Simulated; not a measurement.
# TlBr, PBE: a self-consistent calculation at fixed positions

Program: an electronic-structure code (development build), plane waves with its own PAW datasets. The cell matches entry 9008825 of the Crystallography Open Database, at 1.009 times its volume per atom.

## Input

Lengths are in Å, energies in eV and positions fractional. Keys for the starting density, mixing and convergence are left out.

```yaml
crystal:
  lattice:
    - [3.99249, 0.0, 0.0]
    - [0.0, 3.99249, 0.0]
    - [0.0, 0.0, 3.99249]
  atoms:
    - { symbol: Tl, position: [0.0, 0.0, 0.0] }
    - { symbol: Br, position: [0.5, 0.5, 0.5] }
kpoints:
  mp_grid: { grid: [5, 5, 5], shift: [0.5, 0.5, 0.5] }
magnetization:
  spin_polarized: false
scf:
  occupations: { method: gaussian, width: 0.0295 }
  lower_state_search: "off"
hamiltonian:
  pseudopotentials: { kind: paw }
  xc: pbe
basis:
  ecutwfc: 420
```

## Result

- Free energy: -14228.9993 eV per cell, -7114.4997 eV per atom (its zero depends on the PAW datasets)
- Energy extrapolated to zero smearing: -14228.9993 eV per cell
- Valence electrons: 20
- k-points at the start of the run: 10
- Spin: not polarised

Electrons near each atom are the smooth valence density's integral over a sphere (radii in Å: Tl 1.40, Br 1.40). The spheres may overlap, only waves up to 11 Å⁻¹ are summed, and the values aren't ionic charges.

| Atom | Electrons |
|---|---|
| Tl 1 | 11.11 |
| Br 2 | 6.03 |

Long-wave Fourier components of the smooth valence density, as its integral over the cell times exp(-iG·r), in electrons:

| h k l | d, Å | Re | Im |
|---|---|---|---|
| 0 0 1 | 3.993 | 4.46 | 0.00 |
| 0 1 0 | 3.993 | 4.46 | 0.00 |
| 1 0 0 | 3.993 | 4.46 | 0.00 |
| 0 1 1 | 2.823 | 9.00 | 0.00 |
| 0 1 -1 | 2.823 | 9.00 | 0.00 |
| 1 0 1 | 2.823 | 9.00 | 0.00 |
| 1 0 -1 | 2.823 | 9.00 | 0.00 |
| 1 1 0 | 2.823 | 9.00 | 0.00 |
| 1 -1 0 | 2.823 | 9.00 | 0.00 |
| 1 1 1 | 2.305 | 3.56 | 0.00 |
| 1 1 -1 | 2.305 | 3.56 | 0.00 |
| 1 -1 1 | 2.305 | 3.56 | 0.00 |
| 1 -1 -1 | 2.305 | 3.56 | 0.00 |
| 0 0 2 | 1.996 | 4.55 | 0.00 |

This state isn't known to be the ground state.
